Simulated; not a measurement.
# Na3Au3Sb2, a composed functional: a self-consistent calculation at fixed positions

Program: an electronic-structure code (development build), plane waves with its own PAW datasets. The cell is a known structure type with other elements put in, then strained and with its atoms displaced. It was generated, and needn't be a real material.

## Input

Lengths are in Å, energies in eV and positions fractional. Keys for the starting density, mixing and convergence are left out.

```yaml
crystal:
  lattice:
    - [5.637975, 0.04439, 0.022255]
    - [-2.780545, 5.020105, 0.016591]
    - [-2.780417, 1.695614, 6.604149]
  atoms:
    - { symbol: Na, position: [0.494415, 0.503024, 0.498407] }
    - { symbol: Au, position: [0.48824, 0.981321, 0.013697] }
    - { symbol: Au, position: [0.012763, 0.514226, 0.997794] }
    - { symbol: Au, position: [0.488797, 0.505902, 0.005681] }
    - { symbol: Sb, position: [0.247104, 0.757244, 0.735711] }
    - { symbol: Sb, position: [0.760251, 0.225577, 0.283373] }
    - { symbol: Na, position: [0.070565, 0.930239, 0.236074] }
    - { symbol: Na, position: [0.919405, 0.079846, 0.750931] }
kpoints:
  mp_grid: { grid: [2, 2, 2], shift: [0, 0, 0] }
magnetization:
  spin_polarized: false
scf:
  occupations: { method: methfessel_paxton, width: 0.0147 }
hamiltonian:
  pseudopotentials: { kind: paw }
  xc:
    exchange: pbe
    correlation: pbe
    exx: { coeff: 0.476, omega: 0.254 }
basis:
  ecutwfc: 420
```

## Result

The hybrid ran on the mesh above. Its free energy and density were then corrected to a 4×4×3 mesh, by adding the change that a PBE run showed between the two meshes.

- Free energy: -56911.6827 eV per cell, -7113.9603 eV per atom (its zero depends on the PAW datasets)
- Valence electrons: 114
- k-points at the start of the run: 8
- Spin: not polarised

Electrons near each atom are the smooth valence density's integral over a sphere (radii in Å: Na 1.40, Au 1.40, Sb 1.40). The spheres may overlap, only waves up to 11 Å⁻¹ are summed, and the values aren't ionic charges.

| Atom | Electrons |
|---|---|
| Na 1 | 8.14 |
| Au 2 | 18.20 |
| Au 3 | 18.26 |
| Au 4 | 18.24 |
| Sb 5 | 13.74 |
| Sb 6 | 13.47 |
| Na 7 | 8.25 |
| Na 8 | 8.25 |

Long-wave Fourier components of the smooth valence density, as its integral over the cell times exp(-iG·r), in electrons:

| h k l | d, Å | Re | Im |
|---|---|---|---|
| 0 0 1 | 6.606 | 39.7 | -1.67 |
| 0 1 0 | 4.873 | -7.21 | 3.64 |
| 1 0 0 | 4.819 | -8.55 | -3.34 |
| 1 -1 -1 | 4.745 | -10.2 | 1.56 |
| 0 1 1 | 4.513 | -23.5 | 2.88 |
| 1 0 -1 | 4.409 | -22.7 | -6.15 |
| 1 -1 0 | 4.386 | -21.5 | 4.85 |
| 1 0 1 | 3.524 | 7.54 | -2.95 |
| 0 1 -1 | 3.514 | 7.14 | 6.55 |
| 1 -1 -2 | 3.477 | 6.22 | 2.11 |
| 0 0 2 | 3.303 | 12.8 | -1.52 |
| 0 1 2 | 3.133 | -26.5 | 0.53 |
| 1 -1 1 | 3.081 | -23.8 | -0.10 |
| 1 0 -2 | 3.076 | -24.9 | -4.98 |

This state isn't known to be the ground state.
